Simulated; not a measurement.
# RbGdS2, a composed functional: a self-consistent calculation at fixed positions

Program: an electronic-structure code (development build), plane waves with its own PAW datasets. The cell is strained, with displaced atoms. It was generated, and needn't be a real material.

## Input

Lengths are in Å, energies in eV and positions fractional. Keys for the starting density, mixing and convergence are left out.

```yaml
crystal:
  lattice:
    - [4.098881, -0.0296, 0.01766]
    - [-2.075074, 3.414262, -0.013805]
    - [-2.025121, 1.137266, 7.406185]
  atoms:
    - { symbol: Rb, position: [0.948236, 0.990819, 0.019431], spin: 0.0 }
    - { symbol: Gd, position: [0.486685, 0.518905, 0.497059], spin: 7.0 }
    - { symbol: S, position: [0.22881, 0.765665, 0.702637], spin: 0.0 }
    - { symbol: S, position: [0.744496, 0.190037, 0.304448], spin: 0.0 }
kpoints:
  mp_grid: { grid: [3, 3, 1], shift: [0, 0, 0] }
magnetization:
  spin_polarized: true
scf:
  occupations: { method: fermi_dirac }
hamiltonian:
  pseudopotentials: { kind: paw }
  xc:
    exchange: pbe
    correlation: pbe
    exx: { coeff: 0.143, omega: 0.168 }
basis:
  ecutwfc: 420
```

## Result

The hybrid ran on the mesh above. Its free energy and density were then corrected to a 5×5×3 mesh, by adding the change that a PBE run showed between the two meshes.

- Free energy: -14414.5650 eV per cell, -3603.6413 eV per atom (its zero depends on the PAW datasets)
- Valence electrons: 39
- k-points at the start of the run: 5
- Spin: collinear
- Total spin moment of the cell: about 7.0 μB

Electrons near each atom are the smooth valence density's integral over a sphere (radii in Å: Rb 1.40, Gd 1.40, S 1.32). The spheres may overlap, only waves up to 11 Å⁻¹ are summed, and the values aren't ionic charges. The spin moments are the program's own, from other spheres that don't overlap.

| Atom | Electrons | Spin moment, μB |
|---|---|---|
| Rb 1 | 7.51 | 0.00 |
| Gd 2 | 15.71 | 6.91 |
| S 3 | 5.42 | -0.02 |
| S 4 | 5.51 | -0.02 |

Long-wave Fourier components of the smooth valence density, as its integral over the cell times exp(-iG·r), in electrons:

| h k l | d, Å | Re | Im |
|---|---|---|---|
| 0 0 1 | 7.416 | -11.8 | -1.12 |
| 0 0 2 | 3.708 | 11.3 | -0.56 |
| 1 -1 -1 | 3.485 | -6.60 | -0.27 |
| 1 0 0 | 3.448 | -6.50 | 0.65 |
| 1 -1 0 | 3.376 | 9.53 | 3.93 |
| 0 1 0 | 3.362 | -4.90 | 1.83 |
| 1 0 -1 | 3.322 | 9.38 | 2.12 |
| 0 1 1 | 3.248 | 9.52 | -2.15 |
| 1 -1 -2 | 2.970 | 18.8 | 3.64 |
| 1 0 1 | 2.963 | 19.2 | 2.19 |
| 0 1 -1 | 2.904 | 18.2 | 0.06 |
| 1 -1 1 | 2.779 | -3.08 | -1.80 |
| 1 0 -2 | 2.737 | -3.95 | 1.84 |
| 0 1 2 | 2.698 | -4.18 | 0.31 |

This state isn't known to be the ground state.
